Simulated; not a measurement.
# Ag4P8, r2SCAN: a self-consistent calculation at fixed positions

Program: an electronic-structure code (development build), plane waves with its own PAW datasets. The cell is a slab in vacuum. It was generated, and needn't be a real material.

## Input

Lengths are in Å, energies in eV and positions fractional. Keys for the starting density, mixing and convergence are left out.

```yaml
crystal:
  lattice:
    - [7.468586, 0.0, 0.0]
    - [2.4431, 5.544141, 0.0]
    - [0.0, 0.0, 12.261162]
  atoms:
    - { symbol: Ag, position: [0.37325, 0.769722, 0.244885] }
    - { symbol: Ag, position: [0.102838, 0.749255, 0.047548] }
    - { symbol: Ag, position: [0.581948, 0.287182, 0.275626] }
    - { symbol: Ag, position: [0.888307, 0.260021, 0.080397] }
    - { symbol: P, position: [0.664015, 0.621418, 0.378176] }
    - { symbol: P, position: [0.792225, 0.936201, 0.173746] }
    - { symbol: P, position: [0.287519, 0.453513, 0.155494] }
    - { symbol: P, position: [0.182676, 0.116825, 0.363197] }
    - { symbol: P, position: [0.565647, 0.829484, 0.101969] }
    - { symbol: P, position: [0.887824, 0.701349, 0.298252] }
    - { symbol: P, position: [0.413961, 0.16768, 0.036282] }
    - { symbol: P, position: [0.062287, 0.346545, 0.223628] }
kpoints:
  mp_grid: { grid: [3, 3, 1], shift: [0.0, 0.5, 0.0] }
magnetization:
  spin_polarized: false
scf:
  occupations: { method: gaussian, width: 0.0366 }
  lower_state_search: "off"
hamiltonian:
  pseudopotentials: { kind: paw }
  xc: r2scan
basis:
  ecutwfc: 500
```

## Result

- Free energy: -36482.1178 eV per cell, -3040.1765 eV per atom (its zero depends on the PAW datasets)
- Energy extrapolated to zero smearing: -36482.1115 eV per cell
- Valence electrons: 116
- k-points at the start of the run: 5
- Spin: not polarised

Electrons near each atom are the smooth valence density's integral over a sphere (radii in Å: Ag 1.40, P 1.39). The spheres may overlap, only waves up to 11 Å⁻¹ are summed, and the values aren't ionic charges.

| Atom | Electrons |
|---|---|
| Ag 1 | 18.26 |
| Ag 2 | 18.14 |
| Ag 3 | 18.12 |
| Ag 4 | 18.03 |
| P 5 | 4.38 |
| P 6 | 5.04 |
| P 7 | 5.14 |
| P 8 | 4.33 |
| P 9 | 4.82 |
| P 10 | 5.04 |
| P 11 | 4.69 |
| P 12 | 5.00 |

Long-wave Fourier components of the smooth valence density, as its integral over the cell times exp(-iG·r), in electrons:

| h k l | d, Å | Re | Im |
|---|---|---|---|
| 0 0 1 | 12.261 | 37.3 | -78.9 |
| 1 0 0 | 6.834 | -0.93 | -2.78 |
| 0 0 2 | 6.131 | -16.3 | -23.3 |
| 1 0 1 | 5.970 | 19.7 | 8.56 |
| 1 0 -1 | 5.970 | 20.4 | -16.7 |
| 0 1 0 | 5.544 | -2.54 | 1.23 |
| 1 1 0 | 5.534 | 26.4 | -1.17 |
| 0 1 1 | 5.052 | 1.65 | 5.64 |
| 0 1 -1 | 5.052 | 3.17 | -1.25 |
| 1 1 1 | 5.044 | 9.00 | -12.8 |
| 1 1 -1 | 5.044 | 15.7 | 24.6 |
| 1 0 2 | 4.564 | 30.9 | -17.2 |
| 1 0 -2 | 4.564 | 33.2 | 16.4 |
| 0 1 2 | 4.112 | 4.35 | 0.12 |

This state isn't known to be the ground state.
